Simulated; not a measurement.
# Li6P2O8Cs2Ni2I6, BLYP: a self-consistent calculation at fixed positions

Program: an electronic-structure code (development build), plane waves with its own PAW datasets. The cell is a stack of two films. It was generated, and needn't be a real material.

## Input

Lengths are in Å, energies in eV and positions fractional. Keys for the starting density, mixing and convergence are left out.

```yaml
crystal:
  lattice:
    - [9.438833, -0.00598, -0.024769]
    - [-0.003918, 6.236925, 0.017398]
    - [-0.023361, 0.025046, 9.071114]
  atoms:
    - { symbol: Li, position: [0.007137, 0.855957, 0.125467] }
    - { symbol: Li, position: [0.368206, 0.861738, 0.21365] }
    - { symbol: Li, position: [0.014184, 0.366684, 0.132708] }
    - { symbol: Li, position: [0.3729, 0.359516, 0.210139] }
    - { symbol: Li, position: [0.800168, 0.11796, 0.255645] }
    - { symbol: Li, position: [0.579494, 0.614735, 0.080896] }
    - { symbol: P, position: [0.800887, 0.612997, 0.253659] }
    - { symbol: P, position: [0.575048, 0.089518, 0.094221] }
    - { symbol: O, position: [0.846202, 0.828579, 0.15914] }
    - { symbol: O, position: [0.505262, 0.896808, 0.069617] }
    - { symbol: O, position: [0.85355, 0.393501, 0.172969] }
    - { symbol: O, position: [0.495433, 0.29102, 0.065531] }
    - { symbol: O, position: [0.079286, 0.615108, 0.019193] }
    - { symbol: O, position: [0.265892, 0.118792, 0.226104] }
    - { symbol: O, position: [0.628287, 0.120184, 0.267968] }
    - { symbol: O, position: [0.280654, 0.614448, 0.162527] }
    - { symbol: Cs, position: [0.165618, 0.003815, 0.837269] }
    - { symbol: Cs, position: [0.173362, 0.500738, 0.423292] }
    - { symbol: Ni, position: [0.661809, 0.241754, 0.63607] }
    - { symbol: Ni, position: [0.662507, 0.74406, 0.629653] }
    - { symbol: I, position: [0.906921, 0.500054, 0.726919] }
    - { symbol: I, position: [0.904959, 0.994904, 0.535614] }
    - { symbol: I, position: [0.664182, 0.487535, 0.423587] }
    - { symbol: I, position: [0.425513, 0.00244, 0.531376] }
    - { symbol: I, position: [0.429111, 0.494627, 0.731558] }
    - { symbol: I, position: [0.66756, 0.005435, 0.823908] }
kpoints:
  mp_grid: { grid: [2, 3, 2], shift: [0.0, 0.5, 0.0] }
magnetization:
  spin_polarized: false
scf:
  occupations: { method: fermi_dirac }
  lower_state_search: "off"
hamiltonian:
  pseudopotentials: { kind: paw }
  xc: blyp
total_charge: 1
basis:
  ecutwfc: 420
```

## Result

- Free energy: -75569.8811 eV per cell, -2906.5339 eV per atom (its zero depends on the PAW datasets)
- Energy extrapolated to zero smearing: -75569.5987 eV per cell
- Valence electrons: 231
- k-points at the start of the run: 8
- Spin: not polarised

Electrons near each atom are the smooth valence density's integral over a sphere (radii in Å: Li 1.40, P 1.39, O 0.95, Cs 1.40, Ni 1.38, I 1.40). The spheres may overlap, only waves up to 11 Å⁻¹ are summed, and the values aren't ionic charges.

| Atom | Electrons |
|---|---|
| Li 1 | 4.31 |
| Li 2 | 4.00 |
| Li 3 | 4.19 |
| Li 4 | 4.15 |
| Li 5 | 4.32 |
| Li 6 | 2.87 |
| P 7 | 6.43 |
| P 8 | 8.99 |
| O 9 | 5.78 |
| O 10 | 6.08 |
| O 11 | 5.82 |
| O 12 | 5.93 |
| O 13 | 5.36 |
| O 14 | 5.45 |
| O 15 | 5.78 |
| O 16 | 5.44 |
| Cs 17 | 6.67 |
| Cs 18 | 6.71 |
| Ni 19 | 17.73 |
| Ni 20 | 17.53 |
| I 21 | 15.04 |
| I 22 | 15.09 |
| I 23 | 15.38 |
| I 24 | 15.03 |
| I 25 | 15.05 |
| I 26 | 15.33 |

Long-wave Fourier components of the smooth valence density, as its integral over the cell times exp(-iG·r), in electrons:

| h k l | d, Å | Re | Im |
|---|---|---|---|
| 1 0 0 | 9.439 | -36.7 | 51.9 |
| 0 0 1 | 9.071 | -31.6 | 21.3 |
| 1 0 -1 | 6.557 | 32.6 | -14.6 |
| 1 0 1 | 6.523 | -11.5 | -36.7 |
| 0 1 0 | 6.237 | 1.60 | -2.36 |
| 1 -1 0 | 5.207 | -14.2 | -6.62 |
| 1 1 0 | 5.200 | -8.38 | 14.8 |
| 0 1 1 | 5.153 | -2.96 | 5.90 |
| 0 1 -1 | 5.126 | 1.83 | 3.30 |
| 2 0 0 | 4.719 | -4.22 | -8.32 |
| 0 0 2 | 4.535 | -17.3 | -53.1 |
| 1 -1 -1 | 4.530 | -1.34 | 3.71 |
| 1 1 1 | 4.515 | -12.7 | 15.6 |
| 1 1 -1 | 4.508 | -5.23 | 14.3 |

This state isn't known to be the ground state.
